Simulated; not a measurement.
# Tl4Sb4S8, r2SCAN: a self-consistent calculation at fixed positions

Program: an electronic-structure code (development build), plane waves with its own PAW datasets. The cell matches entry 9007704 of the Crystallography Open Database, at 0.971 times its volume per atom.

## Input

Lengths are in Å, energies in eV and positions fractional. Keys for the starting density, mixing and convergence are left out.

```yaml
crystal:
  lattice:
    - [6.062742, 0.0, 0.0]
    - [-1.423927, 6.066187, 0.0]
    - [-1.710291, -2.768909, 11.260619]
  atoms:
    - { symbol: Tl, position: [0.5616, 0.3084, 0.6619] }
    - { symbol: Tl, position: [0.4384, 0.6916, 0.3381] }
    - { symbol: Tl, position: [0.1056, 0.2846, 0.918] }
    - { symbol: Tl, position: [0.8944, 0.7154, 0.082] }
    - { symbol: Sb, position: [0.5961, 0.2163, 0.1583] }
    - { symbol: Sb, position: [0.4039, 0.7837, 0.8417] }
    - { symbol: Sb, position: [0.0359, 0.2156, 0.407] }
    - { symbol: Sb, position: [0.9641, 0.7844, 0.593] }
    - { symbol: S, position: [0.412, 0.82, 0.0956] }
    - { symbol: S, position: [0.588, 0.18, 0.9044] }
    - { symbol: S, position: [0.001, 0.222, 0.1769] }
    - { symbol: S, position: [0.999, 0.778, 0.8231] }
    - { symbol: S, position: [0.632, 0.221, 0.3806] }
    - { symbol: S, position: [0.368, 0.779, 0.6194] }
    - { symbol: S, position: [0.985, 0.811, 0.3603] }
    - { symbol: S, position: [0.015, 0.189, 0.6397] }
kpoints:
  mp_grid: { grid: [3, 3, 2], shift: [0.5, 0.5, 0.0] }
magnetization:
  spin_polarized: false
scf:
  occupations: { method: fermi_dirac, width: 0.1274 }
  lower_state_search: "off"
hamiltonian:
  pseudopotentials: { kind: paw }
  xc: r2scan
basis:
  ecutwfc: 500
```

## Result

- Free energy: -79083.8739 eV per cell, -4942.7421 eV per atom (its zero depends on the PAW datasets)
- Energy extrapolated to zero smearing: -79083.8730 eV per cell
- Valence electrons: 160
- k-points at the start of the run: 10
- Spin: not polarised

Electrons near each atom are the smooth valence density's integral over a sphere (radii in Å: Tl 1.40, Sb 1.40, S 1.32). The spheres may overlap, only waves up to 11 Å⁻¹ are summed, and the values aren't ionic charges.

| Atom | Electrons |
|---|---|
| Tl 1 | 11.17 |
| Tl 2 | 11.17 |
| Tl 3 | 11.18 |
| Tl 4 | 11.18 |
| Sb 5 | 13.08 |
| Sb 6 | 13.08 |
| Sb 7 | 13.04 |
| Sb 8 | 13.04 |
| S 9 | 5.34 |
| S 10 | 5.34 |
| S 11 | 5.34 |
| S 12 | 5.34 |
| S 13 | 5.35 |
| S 14 | 5.35 |
| S 15 | 5.33 |
| S 16 | 5.33 |

Long-wave Fourier components of the smooth valence density, as its integral over the cell times exp(-iG·r), in electrons:

| h k l | d, Å | Re | Im |
|---|---|---|---|
| 0 0 1 | 11.261 | -0.92 | 0.00 |
| 0 1 0 | 5.891 | 9.57 | 0.00 |
| 0 1 -1 | 5.822 | 8.99 | 0.00 |
| 1 0 0 | 5.783 | 5.31 | 0.00 |
| 0 0 2 | 5.630 | -2.36 | 0.00 |
| 1 0 -1 | 5.621 | -21.5 | 0.00 |
| 1 -1 0 | 4.814 | -8.06 | 0.00 |
| 0 1 1 | 4.772 | -10.4 | 0.00 |
| 1 0 1 | 4.771 | 0.34 | 0.00 |
| 0 1 -2 | 4.664 | -0.45 | 0.00 |
| 1 0 -2 | 4.510 | 0.40 | 0.00 |
| 1 -1 1 | 4.473 | -4.98 | 0.00 |
| 1 -1 -1 | 4.381 | -19.2 | 0.00 |
| 1 1 -1 | 3.812 | -14.6 | 0.00 |

This state isn't known to be the ground state.
